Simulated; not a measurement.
# Zn4Y2, r2SCAN: a self-consistent calculation at fixed positions

Program: an electronic-structure code (development build), plane waves with its own PAW datasets. The cell is a known structure type with other elements put in, at an estimated volume. It was generated, and needn't be a real material.

## Input

Lengths are in Å, energies in eV and positions fractional. Keys for the starting density, mixing and convergence are left out.

```yaml
crystal:
  lattice:
    - [-2.227283, 3.562722, 3.77573]
    - [4.454565, 0.0, 0.0]
    - [2.227283, 3.562722, -3.77573]
  atoms:
    - { symbol: Zn, position: [0.214, 0.162, 0.89] }
    - { symbol: Zn, position: [0.61, 0.162, 0.286] }
    - { symbol: Zn, position: [0.786, 0.838, 0.11] }
    - { symbol: Zn, position: [0.39, 0.838, 0.714] }
    - { symbol: "Y", position: [0.796, 0.546, 0.704] }
    - { symbol: "Y", position: [0.204, 0.454, 0.296] }
kpoints:
  mp_grid: { grid: [4, 5, 4], shift: [0.0, 0.5, 0.0] }
magnetization:
  spin_polarized: false
scf:
  occupations: { method: fermi_dirac }
  lower_state_search: "off"
hamiltonian:
  pseudopotentials: { kind: paw }
  xc: r2scan
basis:
  ecutwfc: 500
```

## Result

- Free energy: -21024.8811 eV per cell, -3504.1468 eV per atom (its zero depends on the PAW datasets)
- Energy extrapolated to zero smearing: -21024.8220 eV per cell
- Valence electrons: 70
- k-points at the start of the run: 27
- Spin: not polarised

Electrons near each atom are the smooth valence density's integral over a sphere (radii in Å: Zn 1.40, Y 1.40). The spheres may overlap, only waves up to 11 Å⁻¹ are summed, and the values aren't ionic charges.

| Atom | Electrons |
|---|---|
| Zn 1 | 11.40 |
| Zn 2 | 11.40 |
| Zn 3 | 11.40 |
| Zn 4 | 11.40 |
| Y 5 | 8.83 |
| Y 6 | 8.83 |

Long-wave Fourier components of the smooth valence density, as its integral over the cell times exp(-iG·r), in electrons:

| h k l | d, Å | Re | Im |
|---|---|---|---|
| 0 0 1 | 5.183 | 6.85 | 0.00 |
| 1 0 0 | 5.183 | -6.85 | 0.00 |
| 0 1 0 | 3.837 | 7.35 | 0.00 |
| 1 -1 -1 | 3.837 | 7.35 | 0.00 |
| 1 0 -1 | 3.776 | -5.98 | 0.00 |
| 1 0 1 | 3.563 | 17.1 | 0.00 |
| 0 1 -1 | 2.670 | 13.9 | 0.00 |
| 1 1 0 | 2.670 | -13.9 | 0.00 |
| 1 -1 -2 | 2.670 | 13.9 | 0.00 |
| 2 -1 -1 | 2.670 | -13.9 | 0.00 |
| 1 -1 1 | 2.611 | 21.3 | 0.00 |
| 0 1 2 | 2.611 | 21.3 | 0.00 |
| 1 1 1 | 2.611 | 21.3 | 0.00 |
| 2 -1 0 | 2.611 | 21.3 | 0.00 |

This state isn't known to be the ground state.
